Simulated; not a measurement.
# Ir3TmB2, r2SCAN: a self-consistent calculation at fixed positions

Program: an electronic-structure code (development build), plane waves with its own PAW datasets. The cell is a known structure type with other elements put in, then strained and with its atoms displaced. It was generated, and needn't be a real material.

## Input

Lengths are in Å, energies in eV and positions fractional. Keys for the starting density, mixing and convergence are left out.

```yaml
crystal:
  lattice:
    - [2.708203, 4.756639, 0.063805]
    - [-2.672198, 4.735852, 0.153278]
    - [-0.049348, 0.069127, 3.077904]
  atoms:
    - { symbol: Ir, position: [0.499233, 0.509569, 0.452154] }
    - { symbol: Ir, position: [0.492757, 0.029558, 0.504428] }
    - { symbol: Ir, position: [0.003479, 0.49528, 0.480583] }
    - { symbol: Tm, position: [0.973506, 0.011313, 0.065799] }
    - { symbol: B, position: [0.300859, 0.381607, 0.958915] }
    - { symbol: B, position: [0.673131, 0.669427, 0.025335] }
kpoints:
  mp_grid: { grid: [4, 4, 6], shift: [0.0, 0.0, 0.5] }
magnetization:
  spin_polarized: false
scf:
  occupations: { method: fermi_dirac }
  lower_state_search: standard
hamiltonian:
  pseudopotentials: { kind: paw }
  xc: r2scan
basis:
  ecutwfc: 500
```

## Result

- Free energy: -49084.5675 eV per cell, -8180.7613 eV per atom (its zero depends on the PAW datasets)
- Energy extrapolated to zero smearing: -49084.3877 eV per cell
- Valence electrons: 80
- k-points at the start of the run: 48
- Spin: not polarised

Electrons near each atom are the smooth valence density's integral over a sphere (radii in Å: Ir 1.40, Tm 1.40, B 1.15). The spheres may overlap, only waves up to 11 Å⁻¹ are summed, and the values aren't ionic charges.

| Atom | Electrons |
|---|---|
| Ir 1 | 16.46 |
| Ir 2 | 16.35 |
| Ir 3 | 16.60 |
| Tm 4 | 21.00 |
| B 5 | 3.37 |
| B 6 | 3.24 |

Long-wave Fourier components of the smooth valence density, as its integral over the cell times exp(-iG·r), in electrons:

| h k l | d, Å | Re | Im |
|---|---|---|---|
| 1 1 0 | 4.742 | 3.63 | 3.06 |
| 1 0 0 | 4.696 | 3.75 | 2.08 |
| 0 1 0 | 4.661 | 2.86 | -3.02 |
| 0 0 1 | 3.074 | -12.7 | -10.4 |
| 2 1 0 | 2.736 | 7.37 | 3.64 |
| 1 2 0 | 2.715 | 8.37 | 4.09 |
| 1 -1 0 | 2.689 | 7.55 | 3.00 |
| 1 1 1 | 2.635 | 21.1 | -6.99 |
| 0 1 1 | 2.628 | 20.4 | -1.43 |
| 1 0 -1 | 2.579 | 18.9 | 7.17 |
| 1 0 1 | 2.565 | 21.5 | -1.73 |
| 1 1 -1 | 2.528 | 20.4 | 8.01 |
| 0 1 -1 | 2.508 | 19.4 | 2.67 |
| 2 2 0 | 2.371 | 34.4 | -0.16 |

This state isn't known to be the ground state.
